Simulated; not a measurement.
# BeP2Ni2Al2Sb2, a composed functional: a self-consistent calculation at fixed positions

Program: an electronic-structure code (development build), plane waves with its own PAW datasets. The cell is a stack of two films. It was generated, and needn't be a real material.

## Input

Lengths are in Å, energies in eV and positions fractional. Keys for the starting density, mixing and convergence are left out.

```yaml
crystal:
  lattice:
    - [4.040666, 0.019476, -0.020701]
    - [1.999394, -4.383764, 0.018055]
    - [-0.055695, -0.071084, 10.899268]
  atoms:
    - { symbol: Be, position: [0.985577, 0.502098, 0.164267], spin: 0.0 }
    - { symbol: P, position: [0.322008, 0.854283, 0.291143], spin: 0.0 }
    - { symbol: P, position: [0.666683, 0.159795, 0.033299], spin: 0.0 }
    - { symbol: Ni, position: [0.70853, 0.091693, 0.251757], spin: 2.0 }
    - { symbol: Ni, position: [0.289514, 0.929606, 0.077224], spin: 2.0 }
    - { symbol: Al, position: [0.235079, 0.593868, 0.57467], spin: 0.0 }
    - { symbol: Al, position: [0.903484, 0.26341, 0.882491], spin: 0.0 }
    - { symbol: Sb, position: [0.572979, 0.918831, 0.494469], spin: 0.0 }
    - { symbol: Sb, position: [0.224766, 0.606052, 0.801201], spin: 0.0 }
kpoints:
  mp_grid: { grid: [5, 4, 2], shift: [0.5, 0.0, 0.5] }
magnetization:
  spin_polarized: true
scf:
  occupations: { method: fermi_dirac, width: 0.0278 }
hamiltonian:
  pseudopotentials: { kind: paw }
  xc: { exchange: r2scan, correlation: pbesol }
basis:
  ecutwfc: 500
```

## Result

- Free energy: -27415.2687 eV per cell, -3046.1410 eV per atom (its zero depends on the PAW datasets)
- Energy extrapolated to zero smearing: -27415.2637 eV per cell
- Valence electrons: 84
- k-points at the start of the run: 20
- Spin: collinear
- Total spin moment of the cell: about 0.2 μB

Electrons near each atom are the smooth valence density's integral over a sphere (radii in Å: Be 1.31, P 1.39, Ni 1.38, Al 1.40, Sb 1.40). The spheres may overlap, only waves up to 11 Å⁻¹ are summed, and the values aren't ionic charges. The spin moments are the program's own, from other spheres that don't overlap.

| Atom | Electrons | Spin moment, μB |
|---|---|---|
| Be 1 | 1.10 | -0.01 |
| P 2 | 4.61 | 0.01 |
| P 3 | 4.81 | 0.01 |
| Ni 4 | 17.60 | 0.11 |
| Ni 5 | 17.65 | 0.02 |
| Al 6 | 2.09 | 0.01 |
| Al 7 | 2.32 | 0.00 |
| Sb 8 | 13.22 | 0.00 |
| Sb 9 | 13.29 | 0.00 |

Long-wave Fourier components of the smooth valence density, as its integral over the cell times exp(-iG·r), in electrons:

| h k l | d, Å | Re | Im |
|---|---|---|---|
| 0 0 1 | 10.898 | 9.47 | -16.7 |
| 0 0 2 | 5.449 | -3.90 | -5.22 |
| 0 1 0 | 4.393 | 29.6 | 10.1 |
| 0 1 1 | 4.093 | -8.15 | -31.5 |
| 0 1 -1 | 4.056 | 10.6 | 27.9 |
| 1 0 0 | 3.684 | -15.9 | -6.07 |
| 1 1 0 | 3.658 | 4.83 | 8.01 |
| 0 0 3 | 3.633 | -14.0 | -4.90 |
| 1 0 -1 | 3.506 | -9.45 | -24.9 |
| 1 0 1 | 3.475 | 21.5 | -8.10 |
| 1 1 -1 | 3.472 | 17.0 | -6.87 |
| 1 1 1 | 3.464 | 11.6 | -9.24 |
| 0 1 2 | 3.442 | 10.7 | -5.48 |
| 0 1 -2 | 3.399 | 9.19 | 21.5 |

This state isn't known to be the ground state.
